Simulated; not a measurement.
# Ni2Cr4Sr8, a composed functional: a self-consistent calculation at fixed positions

Program: an electronic-structure code (development build), plane waves with its own PAW datasets. The cell is a known structure type with other elements put in, at an estimated volume. It was generated, and needn't be a real material.

## Input

Lengths are in Å, energies in eV and positions fractional. Keys for the starting density, mixing and convergence are left out.

```yaml
crystal:
  lattice:
    - [0.0, 5.53017534, 5.53017534]
    - [5.53017534, 0.0, 5.53017534]
    - [5.53017534, 5.53017534, 0.0]
  atoms:
    - { symbol: Ni, position: [0.125, 0.125, 0.125] }
    - { symbol: Ni, position: [0.875, 0.875, 0.875] }
    - { symbol: Cr, position: [0.5, 0.5, 0.5] }
    - { symbol: Cr, position: [0.0, 0.5, 0.5] }
    - { symbol: Cr, position: [0.5, 0.5, 0.0] }
    - { symbol: Cr, position: [0.5, 0.0, 0.5] }
    - { symbol: Sr, position: [0.2612, 0.2612, 0.2612] }
    - { symbol: Sr, position: [0.2836, 0.7388, 0.7388] }
    - { symbol: Sr, position: [0.2612, 0.2612, 0.7164] }
    - { symbol: Sr, position: [0.7388, 0.2836, 0.7388] }
    - { symbol: Sr, position: [0.7164, 0.2612, 0.2612] }
    - { symbol: Sr, position: [0.7388, 0.7388, 0.7388] }
    - { symbol: Sr, position: [0.2612, 0.7164, 0.2612] }
    - { symbol: Sr, position: [0.7388, 0.7388, 0.2836] }
kpoints:
  mp_grid: { grid: [3, 3, 3], shift: [0.0, 0.0, 0.0] }
magnetization:
  spin_polarized: false
scf:
  occupations: { method: gaussian, width: 0.0264 }
  lower_state_search: "off"
hamiltonian:
  pseudopotentials: { kind: paw }
  xc: { exchange: { slater: 0.66, rpw86: 0.34 }, correlation: pbe }
basis:
  ecutwfc: 420
```

## Result

- Free energy: -52574.6146 eV per cell, -3755.3296 eV per atom (its zero depends on the PAW datasets)
- Energy extrapolated to zero smearing: -52574.6115 eV per cell
- Valence electrons: 172
- k-points at the start of the run: 4
- Spin: not polarised

Electrons near each atom are the smooth valence density's integral over a sphere (radii in Å: Ni 1.38, Cr 1.40, Sr 1.40). The spheres may overlap, only waves up to 11 Å⁻¹ are summed, and the values aren't ionic charges.

| Atom | Electrons |
|---|---|
| Ni 1 | 17.48 |
| Ni 2 | 17.48 |
| Cr 3 | 13.48 |
| Cr 4 | 13.48 |
| Cr 5 | 13.48 |
| Cr 6 | 13.48 |
| Sr 7 | 8.39 |
| Sr 8 | 8.39 |
| Sr 9 | 8.39 |
| Sr 10 | 8.39 |
| Sr 11 | 8.39 |
| Sr 12 | 8.39 |
| Sr 13 | 8.39 |
| Sr 14 | 8.39 |

Long-wave Fourier components of the smooth valence density, as its integral over the cell times exp(-iG·r), in electrons:

| h k l | d, Å | Re | Im |
|---|---|---|---|
| 0 1 0 | 6.386 | -8.46 | 0.00 |
| 1 0 0 | 6.386 | -8.46 | 0.00 |
| 1 1 1 | 6.386 | 8.46 | 0.00 |
| 0 0 1 | 6.386 | -8.46 | 0.00 |
| 1 -1 0 | 3.910 | 31.4 | 0.00 |
| 1 2 1 | 3.910 | -31.4 | 0.00 |
| 2 1 1 | 3.910 | -31.4 | 0.00 |
| 0 1 -1 | 3.910 | 31.4 | 0.00 |
| 1 0 -1 | 3.910 | 31.4 | 0.00 |
| 1 1 2 | 3.910 | -31.4 | 0.00 |
| 0 2 1 | 3.335 | -38.8 | 0.00 |
| 1 -1 1 | 3.335 | 38.8 | 0.00 |
| 1 -1 -1 | 3.335 | 38.8 | 0.00 |
| 2 0 1 | 3.335 | -38.8 | 0.00 |

This state isn't known to be the ground state.
